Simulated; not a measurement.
# Ge8Er4Ir4, a composed functional +U: a self-consistent calculation at fixed positions

Program: an electronic-structure code (development build), plane waves with its own PAW datasets. The cell is strained, with displaced atoms. It was generated, and needn't be a real material.

## Input

Lengths are in Å, energies in eV and positions fractional. Keys for the starting density, mixing and convergence are left out.

```yaml
crystal:
  lattice:
    - [-0.057705, 0.292535, 8.626226]
    - [4.104088, -0.105994, -0.027412]
    - [1.881357, 7.770024, -4.065209]
  atoms:
    - { symbol: Ge, position: [0.611697, 0.411282, 0.178132] }
    - { symbol: Ge, position: [0.385336, 0.547859, 0.817365] }
    - { symbol: Er, position: [0.681758, 0.754366, 0.419986] }
    - { symbol: Er, position: [0.297673, 0.208887, 0.587843] }
    - { symbol: Ge, position: [0.642733, 0.197015, 0.574063] }
    - { symbol: Ge, position: [0.057843, 0.775826, 0.427898] }
    - { symbol: Ge, position: [0.355386, 0.813567, 0.395235] }
    - { symbol: Ge, position: [0.952012, 0.251648, 0.592863] }
    - { symbol: Ir, position: [0.402917, 0.276263, 0.315988] }
    - { symbol: Ir, position: [0.075287, 0.639582, 0.676349] }
    - { symbol: Ir, position: [0.642171, 0.665386, 0.712227] }
    - { symbol: Ir, position: [0.899922, 0.33299, 0.320701] }
    - { symbol: Ge, position: [0.064898, 0.383065, 0.145245] }
    - { symbol: Ge, position: [0.919403, 0.619955, 0.850754] }
    - { symbol: Er, position: [0.300934, 0.97978, 0.019509] }
    - { symbol: Er, position: [0.740227, 0.11094, 0.001116] }
kpoints:
  mp_grid: { grid: [3, 5, 3], shift: [0.0, 0.0, 0.5] }
magnetization:
  spin_polarized: false
scf:
  occupations: { method: fermi_dirac, width: 0.1101 }
hamiltonian:
  pseudopotentials: { kind: paw }
  xc: { exchange: r2scan, correlation: pbesol }
  hubbard:
    projectors: all-electron-ortho-atomic
    sites: [{ species: Er, l: f, u_eff: 7.38 }]
basis:
  ecutwfc: 500
```

## Result

- Free energy: -130741.7017 eV per cell, -8171.3564 eV per atom (its zero depends on the PAW datasets)
- Energy extrapolated to zero smearing: -130741.5470 eV per cell
- Valence electrons: 268
- k-points at the start of the run: 23
- Spin: not polarised

Electrons near each atom are the smooth valence density's integral over a sphere (radii in Å: Ge 1.40, Er 1.40, Ir 1.40). The spheres may overlap, only waves up to 11 Å⁻¹ are summed, and the values aren't ionic charges.

| Atom | Electrons |
|---|---|
| Ge 1 | 13.44 |
| Ge 2 | 13.23 |
| Er 3 | 20.57 |
| Er 4 | 20.39 |
| Ge 5 | 13.85 |
| Ge 6 | 13.90 |
| Ge 7 | 14.13 |
| Ge 8 | 14.45 |
| Ir 9 | 16.83 |
| Ir 10 | 17.01 |
| Ir 11 | 16.49 |
| Ir 12 | 16.62 |
| Ge 13 | 13.08 |
| Ge 14 | 13.55 |
| Er 15 | 20.10 |
| Er 16 | 20.14 |

Eigenvalues of the Hubbard occupation matrices (for one spin):

- Er 3 4f: 0.00 0.96 0.97 0.98 0.99 0.99 0.99
- Er 4 4f: 0.00 0.97 0.98 0.99 0.99 0.99 0.99
- Er 15 4f: 0.00 0.98 0.98 0.99 0.99 1.00 1.00
- Er 16 4f: 0.00 0.98 0.98 0.99 0.99 1.00 1.00

Long-wave Fourier components of the smooth valence density, as its integral over the cell times exp(-iG·r), in electrons:

| h k l | d, Å | Re | Im |
|---|---|---|---|
| 0 0 1 | 7.948 | -36.4 | -1.32 |
| 1 0 0 | 7.791 | -6.16 | 5.50 |
| 1 0 -1 | 7.370 | -4.05 | -5.32 |
| 1 0 1 | 4.652 | 1.50 | 8.48 |
| 1 0 -2 | 4.385 | 7.46 | 7.35 |
| 2 0 -1 | 4.306 | -20.1 | 15.5 |
| 0 1 0 | 4.019 | -14.7 | -14.0 |
| 0 0 2 | 3.974 | 15.6 | -2.15 |
| 0 1 1 | 3.923 | -13.6 | -16.4 |
| 2 0 0 | 3.896 | -13.9 | 6.30 |
| 1 -1 -1 | 3.717 | -15.7 | -6.51 |
| 1 1 0 | 3.686 | -16.4 | -8.54 |
| 2 0 -2 | 3.685 | 1.64 | -3.93 |
| 1 -1 0 | 3.467 | -15.8 | -13.2 |

This state isn't known to be the ground state.
